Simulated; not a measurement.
# LiAl2O6ClSn, PBE: a self-consistent calculation at fixed positions

Program: an electronic-structure code (development build), plane waves with its own PAW datasets. The cell is a crystal's, with a point defect. It was generated, and needn't be a real material.

## Input

Lengths are in Å, energies in eV and positions fractional. Keys for the starting density, mixing and convergence are left out.

```yaml
crystal:
  lattice:
    - [5.309642, -0.054816, -0.115685]
    - [-2.702293, 4.752942, 0.0741]
    - [-0.162337, 0.026343, 7.557119]
  atoms:
    - { symbol: Li, position: [0.007534, 0.010736, 0.00429] }
    - { symbol: Al, position: [0.354292, 0.690674, 0.989019] }
    - { symbol: Al, position: [0.681302, 0.361174, 0.993729] }
    - { symbol: O, position: [0.991842, 0.609662, 0.153849] }
    - { symbol: O, position: [0.388708, 0.38361, 0.143841] }
    - { symbol: O, position: [0.648513, 0.995775, 0.12395] }
    - { symbol: O, position: [0.36136, 0.001985, 0.885786] }
    - { symbol: O, position: [0.619541, 0.625219, 0.874869] }
    - { symbol: O, position: [0.99198, 0.372609, 0.885662] }
    - { symbol: Cl, position: [0.983604, 0.982012, 0.492231] }
    - { symbol: Sn, position: [0.583724, 0.219635, 0.406375] }
kpoints:
  mp_grid: { grid: [4, 4, 3], shift: [0.5, 0.5, 0.0] }
magnetization:
  spin_polarized: false
scf:
  occupations: { method: fermi_dirac }
  lower_state_search: "off"
hamiltonian:
  pseudopotentials: { kind: paw }
  xc: pbe
basis:
  ecutwfc: 420
```

## Result

- Free energy: -11787.2690 eV per cell, -1071.5699 eV per atom (its zero depends on the PAW datasets)
- Energy extrapolated to zero smearing: -11787.0200 eV per cell
- Valence electrons: 66
- k-points at the start of the run: 24
- Spin: not polarised

Electrons near each atom are the smooth valence density's integral over a sphere (radii in Å: Li 1.40, Al 1.40, O 0.95, Cl 1.28, Sn 1.40). The spheres may overlap, only waves up to 11 Å⁻¹ are summed, and the values aren't ionic charges.

| Atom | Electrons |
|---|---|
| Li 1 | 2.91 |
| Al 2 | 3.34 |
| Al 3 | 3.47 |
| O 4 | 5.48 |
| O 5 | 5.50 |
| O 6 | 5.53 |
| O 7 | 5.56 |
| O 8 | 5.61 |
| O 9 | 5.56 |
| Cl 10 | 6.06 |
| Sn 11 | 11.76 |

Long-wave Fourier components of the smooth valence density, as its integral over the cell times exp(-iG·r), in electrons:

| h k l | d, Å | Re | Im |
|---|---|---|---|
| 0 0 1 | 7.552 | 14.3 | -8.62 |
| 0 1 0 | 4.725 | 3.21 | -9.90 |
| 1 -1 0 | 4.666 | -4.18 | -7.69 |
| 1 0 0 | 4.587 | -6.81 | 6.81 |
| 1 -1 -1 | 4.045 | 2.95 | 3.46 |
| 0 1 1 | 4.017 | -12.9 | 6.84 |
| 0 1 -1 | 3.994 | -2.15 | 7.29 |
| 1 0 -1 | 3.981 | -2.85 | -7.61 |
| 1 -1 1 | 3.899 | -4.80 | 10.1 |
| 1 0 1 | 3.862 | 3.58 | 0.12 |
| 0 0 2 | 3.776 | 10.3 | 9.67 |
| 1 -1 -2 | 2.996 | -4.35 | 3.58 |
| 1 0 -2 | 2.965 | 4.23 | 8.13 |
| 0 1 2 | 2.959 | 14.7 | -1.75 |

This state isn't known to be the ground state.
